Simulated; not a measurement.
# H2Lu, Hartree-Fock: a self-consistent calculation at fixed positions

Program: an electronic-structure code (development build), plane waves with its own PAW datasets. The cell is a crystal's, with a point defect. It was generated, and needn't be a real material.

## Input

Lengths are in Å, energies in eV and positions fractional. Keys for the starting density, mixing and convergence are left out.

```yaml
crystal:
  lattice:
    - [-0.102553, 2.392566, 2.455422]
    - [2.642022, -0.081042, 2.433911]
    - [2.634375, 2.363408, -0.073395]
  atoms:
    - { symbol: H, position: [0.000172, 0.967206, 0.144664] }
    - { symbol: H, position: [0.276144, 0.32047, 0.245322] }
    - { symbol: Lu, position: [0.729994, 0.751956, 0.742302] }
kpoints:
  mp_grid: { grid: [4, 4, 4], shift: [0, 0, 0] }
magnetization:
  spin_polarized: false
scf:
  occupations: { method: fermi_dirac, width: 0.0441 }
hamiltonian:
  pseudopotentials: { kind: paw }
  xc: hf
basis:
  ecutwfc: 420
```

## Result

The hybrid ran on the mesh above. Its free energy and density were then corrected to a 6×6×6 mesh, by adding the change that a PBE run showed between the two meshes.

- Free energy: -14638.8201 eV per cell, -4879.6067 eV per atom (its zero depends on the PAW datasets)
- Valence electrons: 27
- k-points at the start of the run: 36
- Spin: not polarised

Electrons near each atom are the smooth valence density's integral over a sphere (radii in Å: H 0.66, Lu 1.40). The spheres may overlap, only waves up to 11 Å⁻¹ are summed, and the values aren't ionic charges.

| Atom | Electrons |
|---|---|
| H 1 | 0.79 |
| H 2 | 0.66 |
| Lu 3 | 22.83 |

Long-wave Fourier components of the smooth valence density, as its integral over the cell times exp(-iG·r), in electrons:

| h k l | d, Å | Re | Im |
|---|---|---|---|
| 1 0 0 | 2.964 | -1.52 | 16.1 |
| 0 1 0 | 2.940 | 0.62 | 16.4 |
| 0 0 1 | 2.926 | -0.34 | 15.5 |
| 1 1 1 | 2.815 | 3.62 | -16.2 |
| 0 1 1 | 2.686 | -16.0 | -0.81 |
| 1 1 0 | 2.480 | -14.8 | -1.19 |
| 1 0 1 | 2.416 | -14.8 | -3.02 |
| 1 0 -1 | 1.857 | 12.3 | 1.24 |
| 1 -1 0 | 1.837 | 12.3 | 1.61 |
| 1 2 1 | 1.789 | 11.7 | 1.09 |
| 1 1 2 | 1.758 | 10.9 | 1.61 |
| 0 1 -1 | 1.750 | 11.3 | -0.39 |
| 2 1 1 | 1.712 | 10.7 | 2.49 |
| 1 -1 -1 | 1.625 | 1.10 | -9.18 |

This state isn't known to be the ground state.
